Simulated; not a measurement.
# O8SbW2K, r2SCAN: a self-consistent calculation at fixed positions

Program: an electronic-structure code (development build), plane waves with its own PAW datasets. The cell is a known structure type with other elements put in, at an estimated volume. It was generated, and needn't be a real material.

## Input

Lengths are in Å, energies in eV and positions fractional. Keys for the starting density, mixing and convergence are left out.

```yaml
crystal:
  lattice:
    - [5.850072, 0.0, 0.0]
    - [-2.925036, 5.066313, 0.0]
    - [0.0, 0.0, 7.611105]
  atoms:
    - { symbol: O, position: [0.3333, 0.6667, 0.5] }
    - { symbol: O, position: [0.6667, 0.3333, 0.5] }
    - { symbol: Sb, position: [0.0, 0.0, 0.0] }
    - { symbol: W, position: [0.3333, 0.6667, 0.244] }
    - { symbol: W, position: [0.6667, 0.3333, 0.756] }
    - { symbol: O, position: [0.16, 0.84, 0.19] }
    - { symbol: O, position: [0.16, 0.32, 0.19] }
    - { symbol: O, position: [0.68, 0.84, 0.19] }
    - { symbol: O, position: [0.84, 0.16, 0.81] }
    - { symbol: O, position: [0.32, 0.16, 0.81] }
    - { symbol: O, position: [0.84, 0.68, 0.81] }
    - { symbol: K, position: [0.0, 0.0, 0.5] }
kpoints:
  mp_grid: { grid: [4, 4, 3], shift: [0.0, 0.0, 0.0] }
magnetization:
  spin_polarized: false
scf:
  occupations: { method: methfessel_paxton, width: 0.1681 }
  lower_state_search: "off"
hamiltonian:
  pseudopotentials: { kind: paw }
  xc: r2scan
basis:
  ecutwfc: 500
```

## Result

- Free energy: -33386.4723 eV per cell, -2782.2060 eV per atom (its zero depends on the PAW datasets)
- Energy extrapolated to zero smearing: -33386.4723 eV per cell
- Valence electrons: 100
- k-points at the start of the run: 17
- Spin: not polarised

Electrons near each atom are the smooth valence density's integral over a sphere (radii in Å: O 0.95, Sb 1.40, W 1.40, K 1.40). The spheres may overlap, only waves up to 11 Å⁻¹ are summed, and the values aren't ionic charges.

| Atom | Electrons |
|---|---|
| O 1 | 5.53 |
| O 2 | 5.53 |
| Sb 3 | 13.07 |
| W 4 | 13.49 |
| W 5 | 13.49 |
| O 6 | 5.80 |
| O 7 | 5.80 |
| O 8 | 5.80 |
| O 9 | 5.80 |
| O 10 | 5.80 |
| O 11 | 5.80 |
| K 12 | 7.81 |

Long-wave Fourier components of the smooth valence density, as its integral over the cell times exp(-iG·r), in electrons:

| h k l | d, Å | Re | Im |
|---|---|---|---|
| 0 0 1 | 7.611 | 7.23 | 0.00 |
| 0 1 0 | 5.066 | 9.87 | 0.00 |
| 1 0 0 | 5.066 | 9.87 | 0.00 |
| 1 -1 0 | 5.066 | 9.86 | 0.00 |
| 0 1 1 | 4.217 | 36.0 | 0.00 |
| 0 1 -1 | 4.217 | -12.1 | 0.00 |
| 1 0 1 | 4.217 | -12.1 | 0.00 |
| 1 0 -1 | 4.217 | 36.0 | 0.00 |
| 1 -1 1 | 4.217 | 36.0 | 0.00 |
| 1 -1 -1 | 4.217 | -12.1 | 0.00 |
| 0 0 2 | 3.806 | -13.3 | 0.00 |
| 0 1 2 | 3.043 | 18.2 | 0.00 |
| 0 1 -2 | 3.043 | 6.59 | 0.00 |
| 1 0 2 | 3.043 | 6.59 | 0.00 |

This state isn't known to be the ground state.
